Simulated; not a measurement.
# YbBi2Mg2, a composed functional: a self-consistent calculation at fixed positions

Program: an electronic-structure code (development build), plane waves with its own PAW datasets. The cell is strained, with displaced atoms. It was generated, and needn't be a real material.

## Input

Lengths are in Å, energies in eV and positions fractional. Keys for the starting density, mixing and convergence are left out.

```yaml
crystal:
  lattice:
    - [2.479631, 4.209564, 0.01344]
    - [-2.402399, 4.164975, 0.05041]
    - [-0.059809, 0.059638, 7.831731]
  atoms:
    - { symbol: Yb, position: [0.040474, 0.018196, 0.960182] }
    - { symbol: Bi, position: [0.604765, 0.693555, 0.257693] }
    - { symbol: Bi, position: [0.342029, 0.309302, 0.737356] }
    - { symbol: Mg, position: [0.64636, 0.686365, 0.619117] }
    - { symbol: Mg, position: [0.334732, 0.314802, 0.389097] }
kpoints:
  mp_grid: { grid: [3, 3, 1], shift: [0, 0, 0] }
magnetization:
  spin_polarized: false
scf:
  occupations: { method: fermi_dirac }
hamiltonian:
  pseudopotentials: { kind: paw }
  xc:
    exchange: pbe
    correlation: pbe
    exx: [{ coeff: 0.162, omega: 0.421 }, { coeff: 0.116 }]
basis:
  ecutwfc: 420
```

## Result

The hybrid ran on the mesh above. Its free energy and density were then corrected to a 4×4×3 mesh, by adding the change that a PBE run showed between the two meshes.

- Free energy: -42438.6129 eV per cell, -8487.7226 eV per atom (its zero depends on the PAW datasets)
- Valence electrons: 74
- k-points at the start of the run: 5
- Spin: not polarised

Electrons near each atom are the smooth valence density's integral over a sphere (radii in Å: Yb 1.40, Bi 1.40, Mg 1.40). The spheres may overlap, only waves up to 11 Å⁻¹ are summed, and the values aren't ionic charges.

| Atom | Electrons |
|---|---|
| Yb 1 | 22.02 |
| Bi 2 | 13.01 |
| Bi 3 | 13.10 |
| Mg 4 | 8.89 |
| Mg 5 | 8.91 |

Long-wave Fourier components of the smooth valence density, as its integral over the cell times exp(-iG·r), in electrons:

| h k l | d, Å | Re | Im |
|---|---|---|---|
| 0 0 1 | 7.830 | 5.96 | 5.76 |
| 1 0 0 | 4.251 | -4.65 | -7.88 |
| 1 1 0 | 4.186 | -0.13 | -8.93 |
| 0 1 0 | 4.183 | 5.30 | -2.12 |
| 0 0 2 | 3.915 | -1.68 | 8.35 |
| 1 0 -1 | 3.745 | 17.6 | -9.70 |
| 1 0 1 | 3.727 | 31.3 | 2.59 |
| 0 1 1 | 3.722 | 32.0 | 2.76 |
| 1 1 1 | 3.716 | 16.4 | -4.67 |
| 1 1 -1 | 3.668 | 30.2 | -8.25 |
| 0 1 -1 | 3.658 | 13.3 | -5.80 |
| 0 1 2 | 2.889 | 30.4 | 5.60 |
| 1 0 -2 | 2.888 | 10.9 | -10.9 |
| 1 1 2 | 2.882 | 11.8 | 3.68 |

This state isn't known to be the ground state.
